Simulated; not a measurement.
# In2S4, PBE with spin-orbit coupling: a self-consistent calculation at fixed positions

Program: an electronic-structure code (development build), plane waves with its own PAW datasets. The cell is a known structure type with other elements put in, at an estimated volume. It was generated, and needn't be a real material.

## Input

Lengths are in Å, energies in eV and positions fractional. Keys for the starting density, mixing and convergence are left out.

```yaml
crystal:
  lattice:
    - [0.0, 4.500471, 0.0]
    - [4.418272, -2.250235, 0.0]
    - [-0.357633, 2.250235, -7.519397]
  atoms:
    - { symbol: In, position: [0.1446, 0.75, 0.75] }
    - { symbol: In, position: [0.8554, 0.25, 0.25] }
    - { symbol: S, position: [0.5148, 0.3, 0.9794] }
    - { symbol: S, position: [0.1942, 0.2, 0.5206] }
    - { symbol: S, position: [0.4852, 0.7, 0.0206] }
    - { symbol: S, position: [0.8058, 0.8, 0.4794] }
kpoints:
  mp_grid: { grid: [5, 4, 3], shift: [0.0, 0.0, 0.0] }
magnetization:
  noncollinear: true
  spin_orbit: true
scf:
  occupations: { method: cold, width: 0.1658 }
hamiltonian:
  pseudopotentials: { kind: paw_fr }
  xc: pbe
basis:
  ecutwfc: 420
```

## Result

- Free energy: -14808.0575 eV per cell, -2468.0096 eV per atom (its zero depends on the PAW datasets)
- Energy extrapolated to zero smearing: -14808.0555 eV per cell
- Valence electrons: 50
- k-points at the start of the run: 31
- Spin: spinor wavefunctions, with every site's spin moment under 0.01 μB

Electrons near each atom are the smooth valence density's integral over a sphere (radii in Å: In 1.40, S 1.32). The spheres may overlap, only waves up to 11 Å⁻¹ are summed, and the values aren't ionic charges.

| Atom | Electrons |
|---|---|
| In 1 | 11.20 |
| In 2 | 11.20 |
| S 3 | 5.39 |
| S 4 | 5.39 |
| S 5 | 5.39 |
| S 6 | 5.39 |

Long-wave Fourier components of the smooth valence density, as its integral over the cell times exp(-iG·r), in electrons:

| h k l | d, Å | Re | Im |
|---|---|---|---|
| 1 0 0 | 3.895 | 6.44 | 0.00 |
| 1 -1 1 | 3.895 | 6.44 | 0.00 |
| 0 1 -1 | 3.888 | 11.8 | 0.00 |
| 1 0 1 | 3.853 | 5.48 | 0.00 |
| 1 -1 0 | 3.853 | -5.48 | 0.00 |
| 0 0 2 | 3.760 | -4.26 | 0.00 |
| 0 1 1 | 3.730 | -20.1 | 0.00 |
| 1 0 -1 | 3.165 | -20.3 | 0.00 |
| 1 -1 2 | 3.165 | 20.3 | 0.00 |
| 1 0 2 | 3.099 | -14.3 | 0.00 |
| 1 -1 -1 | 3.099 | -14.3 | 0.00 |
| 1 1 0 | 2.446 | 8.18 | 0.00 |
| 1 -2 1 | 2.446 | -8.17 | 0.00 |
| 1 0 -2 | 2.431 | -8.53 | 0.00 |

This state isn't known to be the ground state.
